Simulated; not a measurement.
# Gd2Se2, PBE: a self-consistent calculation at fixed positions

Program: an electronic-structure code (development build), plane waves with its own PAW datasets. The cell is strained, with displaced atoms. It was generated, and needn't be a real material.

## Input

Lengths are in Å, energies in eV and positions fractional. Keys for the starting density, mixing and convergence are left out.

```yaml
crystal:
  lattice:
    - [-5.84042, 2.91706, 2.948815]
    - [2.874883, -0.01747, 2.875632]
    - [2.88545, 2.875576, -0.028036]
  atoms:
    - { symbol: Gd, position: [0.988807, 0.053863, 0.994507], spin: 7, spin_axis: [0.7083, 0.70588, -0.00688] }
    - { symbol: Gd, position: [0.522865, 0.520708, 0.466479], spin: -7, spin_axis: [0.7083, 0.70588, -0.00688] }
    - { symbol: Se, position: [0.251999, 0.791977, 0.651083] }
    - { symbol: Se, position: [0.762478, 0.231027, 0.230028] }
kpoints:
  mp_grid: { grid: [3, 5, 5], shift: [0.0, 0.5, 0.0] }
magnetization:
  noncollinear: true
  spin_orbit: false
scf:
  occupations: { method: fermi_dirac }
hamiltonian:
  pseudopotentials: { kind: paw }
  xc: pbe
basis:
  ecutwfc: 420
```

## Result

- Free energy: -29609.3318 eV per cell, -7402.3329 eV per atom (its zero depends on the PAW datasets)
- Energy extrapolated to zero smearing: -29609.2634 eV per cell
- Valence electrons: 68
- k-points at the start of the run: 38
- Spin: spinor wavefunctions
- Total spin moment of the cell: about (0.0, 0.0, 0.0) μB

Electrons near each atom are the smooth valence density's integral over a sphere (radii in Å: Gd 1.40, Se 1.40). The spheres may overlap, only waves up to 11 Å⁻¹ are summed, and the values aren't ionic charges. The spin moments are the program's own, under a smooth weight round each atom that overlaps its neighbours', so an atom can show some of a neighbour's spin and they needn't add up to the total.

| Atom | Electrons | Spin moment (x, y, z), μB |
|---|---|---|
| Gd 1 | 15.92 | 4.63, 4.62, -0.04 |
| Gd 2 | 15.80 | -4.64, -4.62, 0.04 |
| Se 3 | 15.19 | 0.00, 0.00, 0.00 |
| Se 4 | 15.35 | 0.01, 0.01, 0.00 |

Long-wave Fourier components of the smooth valence density, as its integral over the cell times exp(-iG·r), in electrons:

| h k l | d, Å | Re | Im |
|---|---|---|---|
| 1 0 0 | 6.748 | 1.09 | 3.33 |
| 0 0 1 | 3.486 | -5.24 | -4.18 |
| 0 1 0 | 3.486 | 4.00 | -2.69 |
| 1 -1 -1 | 3.470 | 0.03 | 6.77 |
| 2 0 0 | 3.374 | -1.01 | 0.49 |
| 1 0 -1 | 3.355 | 1.25 | 5.79 |
| 1 -1 0 | 3.339 | -0.91 | 3.78 |
| 0 1 1 | 3.312 | -0.05 | -9.41 |
| 1 1 0 | 2.901 | 40.5 | -7.92 |
| 2 -1 -1 | 2.900 | 38.3 | -7.42 |
| 1 0 1 | 2.890 | 39.5 | 8.32 |
| 2 0 -1 | 2.680 | 4.37 | 3.87 |
| 2 -1 0 | 2.663 | -6.09 | 5.88 |
| 1 1 1 | 2.643 | -1.93 | -2.06 |

This state isn't known to be the ground state.
